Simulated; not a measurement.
# Nb2C, PBE: a self-consistent calculation at fixed positions

Program: an electronic-structure code (development build), plane waves with its own PAW datasets. The cell is a known structure type with other elements put in, then strained and with its atoms displaced. It was generated, and needn't be a real material.

## Input

Lengths are in Å, energies in eV and positions fractional. Keys for the starting density, mixing and convergence are left out.

```yaml
crystal:
  lattice:
    - [0.075955, 2.60338, 2.569814]
    - [2.650538, 0.019448, 2.626321]
    - [2.668612, 2.677961, 0.001374]
  atoms:
    - { symbol: Nb, position: [0.248963, 0.207016, 0.224332] }
    - { symbol: Nb, position: [0.751468, 0.702492, 0.739933] }
    - { symbol: C, position: [0.031771, 0.970482, 0.016062] }
kpoints:
  mp_grid: { grid: [6, 6, 6], shift: [0.5, 0.0, 0.5] }
magnetization:
  spin_polarized: false
scf:
  occupations: { method: fermi_dirac }
  lower_state_search: "off"
hamiltonian:
  pseudopotentials: { kind: paw }
  xc: pbe
basis:
  ecutwfc: 420
```

## Result

- Free energy: -9353.7029 eV per cell, -3117.9010 eV per atom (its zero depends on the PAW datasets)
- Energy extrapolated to zero smearing: -9353.6804 eV per cell
- Valence electrons: 30
- k-points at the start of the run: 108
- Spin: not polarised

Electrons near each atom are the smooth valence density's integral over a sphere (radii in Å: Nb 1.40, C 1.06). The spheres may overlap, only waves up to 11 Å⁻¹ are summed, and the values aren't ionic charges.

| Atom | Electrons |
|---|---|
| Nb 1 | 12.23 |
| Nb 2 | 12.21 |
| C 3 | 4.16 |

Long-wave Fourier components of the smooth valence density, as its integral over the cell times exp(-iG·r), in electrons:

| h k l | d, Å | Re | Im |
|---|---|---|---|
| 1 1 1 | 3.058 | 1.89 | -0.52 |
| 0 0 1 | 3.055 | 3.16 | -0.16 |
| 0 1 0 | 3.028 | 2.21 | 0.40 |
| 1 0 0 | 2.942 | 2.42 | -0.47 |
| 1 0 1 | 2.629 | -9.67 | -1.96 |
| 0 1 1 | 2.620 | -8.71 | -4.38 |
| 1 1 0 | 2.596 | -9.04 | -3.29 |
| 1 1 2 | 1.890 | 6.80 | 2.91 |
| 0 1 -1 | 1.868 | 7.33 | 1.40 |
| 1 2 1 | 1.865 | 6.03 | 4.05 |
| 2 1 1 | 1.828 | 6.54 | 1.98 |
| 1 0 -1 | 1.824 | 7.02 | -0.79 |
| 1 -1 0 | 1.823 | 6.73 | -2.09 |
| 1 0 2 | 1.605 | 0.05 | -0.39 |

This state isn't known to be the ground state.
